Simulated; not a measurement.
# CaAl2Ge2, r2SCAN: a self-consistent calculation at fixed positions

Program: an electronic-structure code (development build), plane waves with its own PAW datasets. The cell matches entry 8101147 of the Crystallography Open Database, at 0.982 times its volume per atom.

## Input

Lengths are in Å, energies in eV and positions fractional. Keys for the starting density, mixing and convergence are left out.

```yaml
crystal:
  lattice:
    - [4.150209, 0.0, 0.0]
    - [-2.075105, 3.594191, 0.0]
    - [0.0, 0.0, 7.132548]
  atoms:
    - { symbol: Ca, position: [0.0, 0.0, 0.0] }
    - { symbol: Al, position: [0.3333, 0.6667, 0.6293] }
    - { symbol: Al, position: [0.6667, 0.3333, 0.3707] }
    - { symbol: Ge, position: [0.3333, 0.6667, 0.26217] }
    - { symbol: Ge, position: [0.6667, 0.3333, 0.73783] }
kpoints:
  mp_grid: { grid: [5, 5, 3], shift: [0.0, 0.0, 0.0] }
magnetization:
  spin_polarized: false
scf:
  occupations: { method: tetrahedron }
  lower_state_search: "off"
hamiltonian:
  pseudopotentials: { kind: paw }
  xc: r2scan
basis:
  ecutwfc: 500
```

## Result

- Free energy: -11510.6427 eV per cell, -2302.1285 eV per atom (its zero depends on the PAW datasets)
- Valence electrons: 44
- k-points at the start of the run: 24
- Spin: not polarised

Electrons near each atom are the smooth valence density's integral over a sphere (radii in Å: Ca 1.40, Al 1.40, Ge 1.40). The spheres may overlap, only waves up to 11 Å⁻¹ are summed, and the values aren't ionic charges.

| Atom | Electrons |
|---|---|
| Ca 1 | 8.46 |
| Al 2 | 2.15 |
| Al 3 | 2.15 |
| Ge 4 | 13.28 |
| Ge 5 | 13.28 |

Long-wave Fourier components of the smooth valence density, as its integral over the cell times exp(-iG·r), in electrons:

| h k l | d, Å | Re | Im |
|---|---|---|---|
| 0 0 1 | 7.133 | 3.66 | 0.00 |
| 0 1 0 | 3.594 | -5.28 | 0.00 |
| 1 0 0 | 3.594 | -5.28 | 0.00 |
| 1 -1 0 | 3.594 | -5.29 | 0.00 |
| 0 0 2 | 3.566 | -14.9 | 0.00 |
| 0 1 1 | 3.210 | 23.9 | 0.00 |
| 0 1 -1 | 3.210 | -9.65 | 0.00 |
| 1 0 1 | 3.210 | -9.65 | 0.00 |
| 1 0 -1 | 3.210 | 23.9 | 0.00 |
| 1 -1 1 | 3.210 | 23.8 | 0.00 |
| 1 -1 -1 | 3.210 | -9.64 | 0.00 |
| 0 1 2 | 2.531 | 11.3 | 0.00 |
| 0 1 -2 | 2.531 | 15.5 | 0.00 |
| 1 0 2 | 2.531 | 15.5 | 0.00 |

This state isn't known to be the ground state.
